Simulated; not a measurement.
# F12Na4Ni4, r2SCAN: a self-consistent calculation at fixed positions

Program: an electronic-structure code (development build), plane waves with its own PAW datasets. The cell is disordered. It was generated, and needn't be a real material.

## Input

Lengths are in Å, energies in eV and positions fractional. Keys for the starting density, mixing and convergence are left out.

```yaml
crystal:
  lattice:
    - [5.985442, 0.5385, -1.6067]
    - [0.502505, 6.607646, -0.583785]
    - [-0.870725, 1.379217, 6.525837]
  atoms:
    - { symbol: F, position: [0.05618, 0.978732, 0.648406] }
    - { symbol: F, position: [0.914684, 0.348766, 0.042959] }
    - { symbol: F, position: [0.857037, 0.134281, 0.779769] }
    - { symbol: F, position: [0.324247, 0.351408, 0.614281] }
    - { symbol: F, position: [0.896583, 0.391741, 0.278679] }
    - { symbol: F, position: [0.340102, 0.499306, 0.808491] }
    - { symbol: F, position: [0.36174, 0.96682, 0.116002] }
    - { symbol: F, position: [0.352891, 0.277488, 0.349155] }
    - { symbol: F, position: [0.483532, 0.62389, 0.259766] }
    - { symbol: F, position: [0.23851, 0.135669, 0.654781] }
    - { symbol: F, position: [0.83672, 0.243964, 0.463694] }
    - { symbol: F, position: [0.461179, 0.426576, 0.126857] }
    - { symbol: Na, position: [0.100772, 0.030741, 0.306946] }
    - { symbol: Na, position: [0.589285, 0.149325, 0.964356] }
    - { symbol: Na, position: [0.637493, 0.674266, 0.979824] }
    - { symbol: Na, position: [0.112757, 0.732905, 0.958877] }
    - { symbol: Ni, position: [0.608574, 0.980091, 0.461981] }
    - { symbol: Ni, position: [0.09917, 0.32676, 0.8387] }
    - { symbol: Ni, position: [0.821781, 0.594379, 0.498381] }
    - { symbol: Ni, position: [0.399464, 0.636347, 0.53587] }
kpoints:
  mp_grid: { grid: [3, 3, 3], shift: [0.0, 0.5, 0.5] }
magnetization:
  spin_polarized: false
scf:
  occupations: { method: fermi_dirac }
  lower_state_search: "off"
hamiltonian:
  pseudopotentials: { kind: paw }
  xc: r2scan
basis:
  ecutwfc: 500
```

## Result

- Free energy: -39029.0878 eV per cell, -1951.4544 eV per atom (its zero depends on the PAW datasets)
- Energy extrapolated to zero smearing: -39028.7715 eV per cell
- Valence electrons: 192
- k-points at the start of the run: 14
- Spin: not polarised

Electrons near each atom are the smooth valence density's integral over a sphere (radii in Å: F 0.96, Na 1.40, Ni 1.38). The spheres may overlap, only waves up to 11 Å⁻¹ are summed, and the values aren't ionic charges.

| Atom | Electrons |
|---|---|
| F 1 | 6.66 |
| F 2 | 6.69 |
| F 3 | 6.68 |
| F 4 | 6.70 |
| F 5 | 6.64 |
| F 6 | 6.74 |
| F 7 | 6.68 |
| F 8 | 6.63 |
| F 9 | 6.69 |
| F 10 | 6.67 |
| F 11 | 6.62 |
| F 12 | 6.68 |
| Na 13 | 8.30 |
| Na 14 | 8.30 |
| Na 15 | 8.26 |
| Na 16 | 8.26 |
| Ni 17 | 16.93 |
| Ni 18 | 17.18 |
| Ni 19 | 17.16 |
| Ni 20 | 17.16 |

Long-wave Fourier components of the smooth valence density, as the integral over the cell of the density times exp(-iG·r), in electrons:

| h k l | d, Å | Re | Im |
|---|---|---|---|
| 0 1 0 | 6.424 | -17.1 | -17.9 |
| 0 0 1 | 6.169 | -24.3 | 7.91 |
| 1 0 0 | 5.644 | -7.73 | -8.49 |
| 1 0 -1 | 5.307 | -4.51 | -28.5 |
| 0 1 1 | 4.941 | 4.98 | -15.5 |
| 1 1 0 | 4.848 | -4.97 | -20.2 |
| 1 1 -1 | 4.218 | 16.7 | 5.83 |
| 0 1 -1 | 4.081 | -13.5 | -8.33 |
| 1 -1 -1 | 3.975 | 9.25 | -14.3 |
| 1 -1 0 | 3.815 | 8.62 | 24.7 |
| 1 0 1 | 3.539 | 23.2 | 7.72 |
| 1 1 1 | 3.504 | -7.62 | 0.39 |
| 1 0 -2 | 3.294 | -9.96 | 15.7 |
| 0 2 0 | 3.212 | 7.44 | -18.6 |

This state isn't known to be the ground state. Spin polarisation was switched off, and a magnetic state may lie much lower.
